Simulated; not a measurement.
# Ag2Au2Cr2S6, a composed functional: a self-consistent calculation at fixed positions

Program: an electronic-structure code (development build), plane waves with its own PAW datasets. The cell is a known structure type with other elements put in, then strained and with its atoms displaced. It was generated, and needn't be a real material.

## Input

Lengths are in Å, energies in eV and positions fractional. Keys for the starting density, mixing and convergence are left out.

```yaml
crystal:
  lattice:
    - [-7.844967, -0.082692, 0.167344]
    - [-1.558174, -5.350192, 2.799893]
    - [-1.437483, 5.469641, 3.08077]
  atoms:
    - { symbol: Ag, position: [0.787881, 0.942795, 0.968705] }
    - { symbol: Ag, position: [0.291679, 0.015517, 0.9777] }
    - { symbol: Au, position: [0.138823, 0.73202, 0.326218] }
    - { symbol: Au, position: [0.69299, 0.388369, 0.76097] }
    - { symbol: Cr, position: [0.721086, 0.665582, 0.400565] }
    - { symbol: Cr, position: [0.235875, 0.346882, 0.599701] }
    - { symbol: S, position: [0.555246, 0.451066, 0.456274] }
    - { symbol: S, position: [0.092857, 0.42468, 0.39954] }
    - { symbol: S, position: [0.030553, 0.201811, 0.753415] }
    - { symbol: S, position: [0.523523, 0.716632, 0.194996] }
    - { symbol: S, position: [0.601102, 0.991763, 0.758931] }
    - { symbol: S, position: [0.067971, 0.750585, 0.037851] }
kpoints:
  mp_grid: { grid: [3, 4, 4], shift: [0.5, 0.0, 0.0] }
magnetization:
  spin_polarized: false
scf:
  occupations: { method: fermi_dirac }
  lower_state_search: "off"
hamiltonian:
  pseudopotentials: { kind: paw }
  xc:
    exchange: { pbe: { weight: 1.0, kappa: 0.736, mu: 0.2644 } }
    correlation: pbe
basis:
  ecutwfc: 420
```

## Result

- Free energy: -53915.6466 eV per cell, -4492.9705 eV per atom (its zero depends on the PAW datasets)
- Energy extrapolated to zero smearing: -53915.4283 eV per cell
- Valence electrons: 140
- k-points at the start of the run: 26
- Spin: not polarised

Electrons near each atom are the smooth valence density's integral over a sphere (radii in Å: Ag 1.40, Au 1.40, Cr 1.40, S 1.32). The spheres may overlap, only waves up to 11 Å⁻¹ are summed, and the values aren't ionic charges.

| Atom | Electrons |
|---|---|
| Ag 1 | 18.09 |
| Ag 2 | 18.00 |
| Au 3 | 18.12 |
| Au 4 | 17.82 |
| Cr 5 | 13.70 |
| Cr 6 | 13.47 |
| S 7 | 5.31 |
| S 8 | 5.69 |
| S 9 | 5.27 |
| S 10 | 5.34 |
| S 11 | 5.68 |
| S 12 | 5.66 |

Long-wave Fourier components of the smooth valence density, as its integral over the cell times exp(-iG·r), in electrons:

| h k l | d, Å | Re | Im |
|---|---|---|---|
| 1 0 0 | 6.909 | 3.39 | 2.51 |
| 0 1 -1 | 5.403 | 6.01 | -0.05 |
| 1 0 1 | 5.343 | -16.8 | -3.83 |
| 1 1 0 | 5.267 | -3.28 | 0.62 |
| 0 0 1 | 5.232 | 4.89 | 7.16 |
| 0 1 0 | 5.009 | 1.36 | 11.5 |
| 1 1 -1 | 4.349 | -2.71 | -0.83 |
| 1 -1 1 | 4.170 | -8.92 | -0.77 |
| 2 1 0 | 3.673 | 0.29 | 28.1 |
| 2 0 1 | 3.641 | -13.9 | 11.6 |
| 1 0 -1 | 3.538 | 11.0 | 12.8 |
| 2 0 0 | 3.455 | -42.9 | -26.6 |
| 1 -1 0 | 3.418 | 7.41 | -12.5 |
| 1 1 1 | 3.292 | 10.3 | -1.23 |

This state isn't known to be the ground state.
